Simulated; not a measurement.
# DyS6, PBE: a self-consistent calculation at fixed positions

Program: an electronic-structure code (development build), plane waves with its own PAW datasets. The system is an isolated atom, molecule or cluster in a periodic box.

## Input

Lengths are in Å, energies in eV and positions fractional. Keys for the starting density, mixing and convergence are left out.

```yaml
crystal:
  lattice:
    - [15.046609, 0.0, 0.0]
    - [0.0, 14.129497, 0.0]
    - [0.0, 0.0, 13.756971]
  atoms:
    - { symbol: Dy, position: [0.496631847, 0.50019905, 0.504165558] }
    - { symbol: S, position: [0.338809225, 0.45863095, 0.554966978] }
    - { symbol: S, position: [0.429266628, 0.609487831, 0.370570656] }
    - { symbol: S, position: [0.661190775, 0.548802796, 0.440713352] }
    - { symbol: S, position: [0.564108262, 0.392413243, 0.629429344] }
    - { symbol: S, position: [0.493706993, 0.360800508, 0.375766253] }
    - { symbol: S, position: [0.500508763, 0.639199492, 0.626663825] }
kpoints:
  mp_grid: { grid: [1, 1, 1], shift: [0.0, 0.0, 0.0] }
magnetization:
  spin_polarized: false
scf:
  occupations: { method: fermi_dirac }
  lower_state_search: "off"
hamiltonian:
  pseudopotentials: { kind: paw }
  xc: pbe
basis:
  ecutwfc: 420
```

## Result

- Free energy: -16007.2600 eV per cell, -2286.7514 eV per atom (its zero depends on the PAW datasets)
- Energy extrapolated to zero smearing: -16006.7899 eV per cell
- Valence electrons: 56
- k-points at the start of the run: 1
- Spin: not polarised

Electrons near each atom are the smooth valence density's integral over a sphere (radii in Å: Dy 1.40, S 1.32). The spheres may overlap, only waves up to 11 Å⁻¹ are summed, and the values aren't ionic charges.

| Atom | Electrons |
|---|---|
| Dy 1 | 18.09 |
| S 2 | 4.90 |
| S 3 | 4.87 |
| S 4 | 4.83 |
| S 5 | 4.91 |
| S 6 | 4.85 |
| S 7 | 4.88 |

Long-wave Fourier components of the smooth valence density, as its integral over the cell times exp(-iG·r), in electrons:

| h k l | d, Å | Re | Im |
|---|---|---|---|
| 1 0 0 | 15.047 | -47.8 | -0.84 |
| 0 1 0 | 14.130 | -46.8 | 0.34 |
| 0 0 1 | 13.757 | -46.2 | 0.42 |
| 1 1 0 | 10.300 | 39.7 | 0.59 |
| 1 -1 0 | 10.300 | 39.6 | 0.88 |
| 1 0 1 | 10.153 | 39.1 | 0.17 |
| 1 0 -1 | 10.153 | 39.4 | 1.28 |
| 0 1 1 | 9.857 | 39.8 | -0.68 |
| 0 1 -1 | 9.857 | 39.6 | 0.22 |
| 1 1 1 | 8.245 | -32.6 | 0.06 |
| 1 1 -1 | 8.245 | -33.3 | -1.23 |
| 1 -1 1 | 8.245 | -35.4 | -0.31 |
| 1 -1 -1 | 8.245 | -32.8 | -1.20 |
| 2 0 0 | 7.523 | 30.9 | 1.44 |

This state isn't known to be the ground state.
